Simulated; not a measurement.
# O8La4AuLi, PBE: a self-consistent calculation at fixed positions

Program: an electronic-structure code (development build), plane waves with its own PAW datasets. The cell is disordered. It was generated, and needn't be a real material.

## Input

Lengths are in Å, energies in eV and positions fractional. Keys for the starting density, mixing and convergence are left out.

```yaml
crystal:
  lattice:
    - [5.713085, -0.599396, -0.832479]
    - [-0.069575, 5.963056, 0.080652]
    - [-0.11495, 0.327524, 6.332322]
  atoms:
    - { symbol: O, position: [0.104782, 0.469988, 0.692431] }
    - { symbol: O, position: [0.336732, 0.844903, 0.12348] }
    - { symbol: O, position: [0.065835, 0.2646, 0.106064] }
    - { symbol: O, position: [0.967577, 0.283429, 0.85227] }
    - { symbol: La, position: [0.392228, 0.213477, 0.904522] }
    - { symbol: La, position: [0.094171, 0.956073, 0.386594] }
    - { symbol: La, position: [0.692372, 0.262654, 0.513469] }
    - { symbol: La, position: [0.912037, 0.85384, 0.856534] }
    - { symbol: Au, position: [0.811108, 0.469443, 0.126255] }
    - { symbol: O, position: [0.3343, 0.629212, 0.899837] }
    - { symbol: O, position: [0.712015, 0.067878, 0.178105] }
    - { symbol: O, position: [0.522942, 0.6435, 0.724907] }
    - { symbol: O, position: [0.323062, 0.307681, 0.259178] }
    - { symbol: Li, position: [0.306425, 0.546762, 0.456266] }
kpoints:
  mp_grid: { grid: [3, 3, 3], shift: [0.0, 0.0, 0.5] }
magnetization:
  spin_polarized: false
scf:
  occupations: { method: fermi_dirac }
  lower_state_search: "off"
hamiltonian:
  pseudopotentials: { kind: paw }
  xc: pbe
basis:
  ecutwfc: 420
```

## Result

- Free energy: -42884.3656 eV per cell, -3063.1690 eV per atom (its zero depends on the PAW datasets)
- Energy extrapolated to zero smearing: -42884.2138 eV per cell
- Valence electrons: 114
- k-points at the start of the run: 14
- Spin: not polarised

Electrons near each atom are the smooth valence density's integral over a sphere (radii in Å: O 0.95, La 1.40, Au 1.40, Li 1.40). The spheres may overlap, only waves up to 11 Å⁻¹ are summed, and the values aren't ionic charges.

| Atom | Electrons |
|---|---|
| O 1 | 5.54 |
| O 2 | 5.46 |
| O 3 | 5.68 |
| O 4 | 5.66 |
| La 5 | 8.34 |
| La 6 | 8.32 |
| La 7 | 8.38 |
| La 8 | 8.32 |
| Au 9 | 18.05 |
| O 10 | 5.39 |
| O 11 | 5.56 |
| O 12 | 5.51 |
| O 13 | 5.63 |
| Li 14 | 3.25 |

Long-wave Fourier components of the smooth valence density, as the integral over the cell of the density times exp(-iG·r), in electrons:

| h k l | d, Å | Re | Im |
|---|---|---|---|
| 0 0 1 | 6.247 | 22.5 | -5.98 |
| 0 1 0 | 5.917 | -12.9 | -16.2 |
| 1 0 0 | 5.690 | 9.40 | 2.38 |
| 1 0 -1 | 4.588 | -2.01 | 5.13 |
| 0 1 1 | 4.400 | -14.8 | -5.62 |
| 1 -1 0 | 4.341 | -5.48 | -0.64 |
| 0 1 -1 | 4.198 | 2.87 | 3.11 |
| 1 0 1 | 3.907 | 9.13 | 1.09 |
| 1 1 0 | 3.897 | 5.74 | -9.18 |
| 1 -1 -1 | 3.859 | 10.1 | -6.87 |
| 1 1 -1 | 3.430 | -1.05 | -12.2 |
| 1 -1 1 | 3.329 | -16.6 | 5.64 |
| 1 1 1 | 3.195 | -15.1 | -10.7 |
| 0 0 2 | 3.123 | -7.21 | -7.53 |

This state isn't known to be the ground state.
